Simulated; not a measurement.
# Ru2O4, r2SCAN with spin-orbit coupling: a self-consistent calculation at fixed positions

Program: an electronic-structure code (development build), plane waves with its own PAW datasets. The cell matches entry 1548818 of the Crystallography Open Database, at 1.002 times its volume per atom.

## Input

Lengths are in Å, energies in eV and positions fractional. Keys for the starting density, mixing and convergence are left out.

```yaml
crystal:
  lattice:
    - [4.49428, 0.0, 0.0]
    - [0.0, 4.49428, 0.0]
    - [0.0, 0.0, 3.108246]
  atoms:
    - { symbol: Ru, position: [0.0, 0.0, 0.0], spin: 2, spin_axis: [0.0, 0.0, 1.0] }
    - { symbol: Ru, position: [0.5, 0.5, 0.5], spin: -2, spin_axis: [0.0, 0.0, 1.0] }
    - { symbol: O, position: [0.3058, 0.3058, 0.0] }
    - { symbol: O, position: [0.1942, 0.8058, 0.5] }
    - { symbol: O, position: [0.6942, 0.6942, 0.0] }
    - { symbol: O, position: [0.8058, 0.1942, 0.5] }
kpoints:
  mp_grid: { grid: [4, 4, 6], shift: [0.0, 0.0, 0.5] }
magnetization:
  noncollinear: true
  spin_orbit: true
scf:
  occupations: { method: fermi_dirac }
hamiltonian:
  pseudopotentials: { kind: paw_fr }
  xc: r2scan
basis:
  ecutwfc: 500
```

## Result

- Free energy: -14039.4868 eV per cell, -2339.9145 eV per atom (its zero depends on the PAW datasets)
- Energy extrapolated to zero smearing: -14039.4439 eV per cell
- Valence electrons: 56
- k-points at the start of the run: 18
- Spin: spinor wavefunctions
- Total spin moment of the cell: about (0.0, 0.0, 0.0) μB

Electrons near each atom are the smooth valence density's integral over a sphere (radii in Å: Ru 1.40, O 0.95). The spheres may overlap, only waves up to 11 Å⁻¹ are summed, and the values aren't ionic charges. The spin moments are the program's own, under a smooth weight round each atom that overlaps its neighbours', so an atom can show some of a neighbour's spin and they needn't add up to the total.

| Atom | Electrons | Spin moment (x, y, z), μB |
|---|---|---|
| Ru 1 | 15.79 | 0.00, 0.00, 0.82 |
| Ru 2 | 15.79 | 0.00, 0.00, -0.82 |
| O 3 | 5.78 | 0.00, 0.00, -0.03 |
| O 4 | 5.78 | 0.00, 0.00, 0.03 |
| O 5 | 5.78 | 0.00, 0.00, -0.03 |
| O 6 | 5.78 | 0.00, 0.00, 0.03 |

Long-wave Fourier components of the smooth valence density, as its integral over the cell times exp(-iG·r), in electrons:

| h k l | d, Å | Re | Im |
|---|---|---|---|
| 1 1 0 | 3.178 | 22.0 | 0.00 |
| 1 -1 0 | 3.178 | 22.0 | 0.00 |
| 0 1 1 | 2.556 | 10.8 | 0.00 |
| 0 1 -1 | 2.556 | 10.8 | 0.00 |
| 1 0 1 | 2.556 | 10.8 | 0.00 |
| 1 0 -1 | 2.556 | 10.8 | 0.00 |
| 0 2 0 | 2.247 | 3.24 | 0.00 |
| 2 0 0 | 2.247 | 3.24 | 0.00 |
| 1 1 1 | 2.222 | -12.0 | 0.00 |
| 1 1 -1 | 2.222 | -12.0 | 0.00 |
| 1 -1 1 | 2.222 | 12.0 | 0.00 |
| 1 -1 -1 | 2.222 | 12.0 | 0.00 |
| 1 2 0 | 2.010 | 7.46 | 0.00 |
| 1 -2 0 | 2.010 | -7.46 | 0.00 |

This state isn't known to be the ground state.
